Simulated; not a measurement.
# O3Cu2Ag2, PBEsol: a self-consistent calculation at fixed positions

Program: an electronic-structure code (development build), plane waves with its own PAW datasets. The cell is a crystal's, with a point defect. It was generated, and needn't be a real material.

## Input

Lengths are in Å, energies in eV and positions fractional. Keys for the starting density, mixing and convergence are left out.

```yaml
crystal:
  lattice:
    - [5.864542, 0.013139, 0.106878]
    - [0.006286, 2.791896, -0.059229]
    - [-1.782972, -0.126143, 5.750242]
  atoms:
    - { symbol: O, position: [0.30754, 0.524716, 0.357081] }
    - { symbol: O, position: [0.702893, 0.489444, 0.646352] }
    - { symbol: O, position: [0.303808, 0.002818, 0.874809] }
    - { symbol: Cu, position: [0.500051, 0.016464, 0.506008] }
    - { symbol: Cu, position: [0.51383, 0.519264, 0.996077] }
    - { symbol: Ag, position: [0.0148, 0.000884, 0.990632] }
    - { symbol: Ag, position: [0.992798, 0.529611, 0.492723] }
kpoints:
  mp_grid: { grid: [3, 6, 3], shift: [0.0, 0.5, 0.5] }
magnetization:
  spin_polarized: true
  magnetic_field: 247.41
scf:
  occupations: { method: fermi_dirac }
hamiltonian:
  pseudopotentials: { kind: paw }
  xc: pbesol
total_charge: -1
basis:
  ecutwfc: 420
```

## Result

- Free energy: -29886.4029 eV per cell, -4269.4861 eV per atom (its zero depends on the PAW datasets)
- Energy extrapolated to zero smearing: -29886.3537 eV per cell
- Valence electrons: 95
- k-points at the start of the run: 27
- Spin: collinear
- Total spin moment of the cell: about 0.2 μB

Electrons near each atom are the smooth valence density's integral over a sphere (radii in Å: O 0.95, Cu 1.40, Ag 1.40). The spheres may overlap, only waves up to 11 Å⁻¹ are summed, and the values aren't ionic charges. The spin moments are the program's own, from other spheres that don't overlap.

| Atom | Electrons | Spin moment, μB |
|---|---|---|
| O 1 | 5.63 | 0.01 |
| O 2 | 5.64 | 0.01 |
| O 3 | 5.68 | 0.06 |
| Cu 4 | 19.78 | 0.05 |
| Cu 5 | 18.91 | 0.09 |
| Ag 6 | 18.18 | 0.01 |
| Ag 7 | 18.13 | 0.00 |

Long-wave Fourier components of the smooth valence density, as its integral over the cell times exp(-iG·r), in electrons:

| h k l | d, Å | Re | Im |
|---|---|---|---|
| 0 0 1 | 5.778 | -2.82 | 5.30 |
| 1 0 0 | 5.633 | -6.77 | -4.38 |
| 1 0 -1 | 4.749 | 5.15 | -2.38 |
| 1 0 1 | 3.567 | -3.18 | -5.52 |
| 1 0 -2 | 2.923 | -15.3 | -0.71 |
| 0 0 2 | 2.889 | 50.6 | 6.54 |
| 2 0 -1 | 2.866 | -1.04 | -2.54 |
| 2 0 0 | 2.817 | 41.7 | -0.41 |
| 0 1 0 | 2.790 | -3.93 | 2.68 |
| 0 1 -1 | 2.555 | 2.01 | -3.40 |
| 1 -1 0 | 2.508 | 0.79 | -7.98 |
| 1 1 0 | 2.492 | 1.78 | -4.76 |
| 0 1 1 | 2.472 | 3.24 | 4.55 |
| 1 1 -1 | 2.436 | 35.7 | -8.54 |

This state isn't known to be the ground state.
